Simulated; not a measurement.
# WSr2O6Rh, PBE: a self-consistent calculation at fixed positions

Program: an electronic-structure code (development build), plane waves with its own PAW datasets. The cell is a known structure type with other elements put in, then strained and with its atoms displaced. It was generated, and needn't be a real material.

## Input

Lengths are in Å, energies in eV and positions fractional. Keys for the starting density, mixing and convergence are left out.

```yaml
crystal:
  lattice:
    - [-0.010719, 3.96509, 4.061854]
    - [4.052241, -0.07617, 4.127305]
    - [3.989297, 3.967595, -0.013225]
  atoms:
    - { symbol: W, position: [0.979708, 0.014487, 0.0272] }
    - { symbol: Sr, position: [0.27031, 0.223843, 0.26391] }
    - { symbol: Sr, position: [0.742566, 0.722327, 0.762236] }
    - { symbol: O, position: [0.725939, 0.242043, 0.254701] }
    - { symbol: O, position: [0.263251, 0.740527, 0.271103] }
    - { symbol: O, position: [0.263109, 0.779334, 0.726913] }
    - { symbol: O, position: [0.793949, 0.245701, 0.729497] }
    - { symbol: O, position: [0.256518, 0.237003, 0.778968] }
    - { symbol: O, position: [0.759994, 0.755838, 0.232723] }
    - { symbol: Rh, position: [0.50694, 0.533201, 0.481565] }
kpoints:
  mp_grid: { grid: [4, 4, 4], shift: [0.5, 0.0, 0.0] }
magnetization:
  spin_polarized: false
scf:
  occupations: { method: fermi_dirac }
  lower_state_search: "off"
hamiltonian:
  pseudopotentials: { kind: paw }
  xc: pbe
basis:
  ecutwfc: 420
```

## Result

- Free energy: -27285.8432 eV per cell, -2728.5843 eV per atom (its zero depends on the PAW datasets)
- Energy extrapolated to zero smearing: -27285.7591 eV per cell
- Valence electrons: 87
- k-points at the start of the run: 32
- Spin: not polarised

Electrons near each atom are the smooth valence density's integral over a sphere (radii in Å: W 1.40, Sr 1.40, O 0.95, Rh 1.40). The spheres may overlap, only waves up to 11 Å⁻¹ are summed, and the values aren't ionic charges.

| Atom | Electrons |
|---|---|
| W 1 | 13.02 |
| Sr 2 | 8.03 |
| Sr 3 | 8.01 |
| O 4 | 5.78 |
| O 5 | 5.76 |
| O 6 | 5.69 |
| O 7 | 5.70 |
| O 8 | 5.64 |
| O 9 | 5.75 |
| Rh 10 | 16.89 |

Long-wave Fourier components of the smooth valence density, as its integral over the cell times exp(-iG·r), in electrons:

| h k l | d, Å | Re | Im |
|---|---|---|---|
| 0 1 0 | 4.748 | -1.53 | 1.82 |
| 0 0 1 | 4.650 | -4.40 | -3.25 |
| 1 0 0 | 4.647 | -4.88 | 1.56 |
| 1 1 1 | 4.629 | -1.56 | 0.73 |
| 1 1 0 | 4.100 | 19.5 | -5.96 |
| 0 1 1 | 4.025 | 19.7 | -4.30 |
| 1 0 1 | 4.003 | 20.2 | 3.93 |
| 0 1 -1 | 2.892 | 16.4 | -2.50 |
| 1 2 1 | 2.891 | 16.4 | -3.21 |
| 1 -1 0 | 2.865 | 16.7 | 1.73 |
| 1 0 -1 | 2.855 | 16.3 | -0.41 |
| 2 1 1 | 2.837 | 16.7 | 2.43 |
| 1 1 2 | 2.813 | 16.2 | -2.93 |
| 1 2 0 | 2.489 | -0.99 | 3.69 |

This state isn't known to be the ground state.
